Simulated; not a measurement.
# La10Zn4Sn2, r2SCAN: a self-consistent calculation at fixed positions

Program: an electronic-structure code (development build), plane waves with its own PAW datasets. The cell matches entry 2232444 of the Crystallography Open Database, at 0.965 times its volume per atom.

## Input

Lengths are in Å, energies in eV and positions fractional. Keys for the starting density, mixing and convergence are left out.

```yaml
crystal:
  lattice:
    - [-4.11393421, 4.11393421, 7.08108276]
    - [4.11393421, -4.11393421, 7.08108276]
    - [4.11393421, 4.11393421, -7.08108276]
  atoms:
    - { symbol: La, position: [0.31538, 0.81538, 0.8337] }
    - { symbol: La, position: [0.81538, 0.98168, 0.5] }
    - { symbol: La, position: [0.98168, 0.48168, 0.1663] }
    - { symbol: La, position: [0.48168, 0.31538, 0.5] }
    - { symbol: La, position: [0.18462, 0.01832, 0.5] }
    - { symbol: La, position: [0.68462, 0.18462, 0.1663] }
    - { symbol: La, position: [0.51832, 0.68462, 0.5] }
    - { symbol: La, position: [0.01832, 0.51832, 0.8337] }
    - { symbol: La, position: [0.0, 0.0, 0.0] }
    - { symbol: La, position: [0.5, 0.5, 0.0] }
    - { symbol: Zn, position: [0.62383, 0.12383, 0.74766] }
    - { symbol: Zn, position: [0.12383, 0.37617, 0.5] }
    - { symbol: Zn, position: [0.37617, 0.87617, 0.25234] }
    - { symbol: Zn, position: [0.87617, 0.62383, 0.5] }
    - { symbol: Sn, position: [0.25, 0.25, 0.0] }
    - { symbol: Sn, position: [0.75, 0.75, 0.0] }
kpoints:
  mp_grid: { grid: [3, 3, 3], shift: [0.5, 0.5, 0.5] }
magnetization:
  spin_polarized: false
scf:
  occupations: { method: fermi_dirac }
  lower_state_search: "off"
hamiltonian:
  pseudopotentials: { kind: paw }
  xc: r2scan
basis:
  ecutwfc: 500
```

## Result

- Free energy: -88033.6751 eV per cell, -5502.1047 eV per atom (its zero depends on the PAW datasets)
- Energy extrapolated to zero smearing: -88033.3230 eV per cell
- Valence electrons: 186
- k-points at the start of the run: 6
- Spin: not polarised

Electrons near each atom are the smooth valence density's integral over a sphere (radii in Å: La 1.40, Zn 1.40, Sn 1.40). The spheres may overlap, only waves up to 11 Å⁻¹ are summed, and the values aren't ionic charges.

| Atom | Electrons |
|---|---|
| La 1 | 8.21 |
| La 2 | 8.21 |
| La 3 | 8.21 |
| La 4 | 8.21 |
| La 5 | 8.21 |
| La 6 | 8.21 |
| La 7 | 8.21 |
| La 8 | 8.21 |
| La 9 | 8.24 |
| La 10 | 8.24 |
| Zn 11 | 11.27 |
| Zn 12 | 11.27 |
| Zn 13 | 11.27 |
| Zn 14 | 11.27 |
| Sn 15 | 12.42 |
| Sn 16 | 12.42 |

Long-wave Fourier components of the smooth valence density, as its integral over the cell times exp(-iG·r), in electrons:

| h k l | d, Å | Re | Im |
|---|---|---|---|
| 1 1 -1 | 7.081 | 16.7 | 0.00 |
| 0 0 1 | 5.818 | 1.92 | 0.00 |
| 1 -1 0 | 5.818 | 1.92 | 0.00 |
| 2 0 -1 | 4.495 | -25.1 | 0.00 |
| 0 2 -1 | 4.495 | -25.1 | 0.00 |
| 1 1 0 | 4.495 | -25.1 | 0.00 |
| 1 1 -2 | 4.495 | -25.1 | 0.00 |
| 1 -1 -1 | 4.114 | 8.74 | 0.00 |
| 1 -1 1 | 4.114 | 8.74 | 0.00 |
| 0 1 1 | 3.561 | 7.81 | 0.00 |
| 0 1 -2 | 3.561 | -7.81 | 0.00 |
| 1 0 -2 | 3.561 | 7.81 | 0.00 |
| 1 -2 0 | 3.561 | -7.81 | 0.00 |
| 1 -2 1 | 3.561 | 7.81 | 0.00 |

This state isn't known to be the ground state.
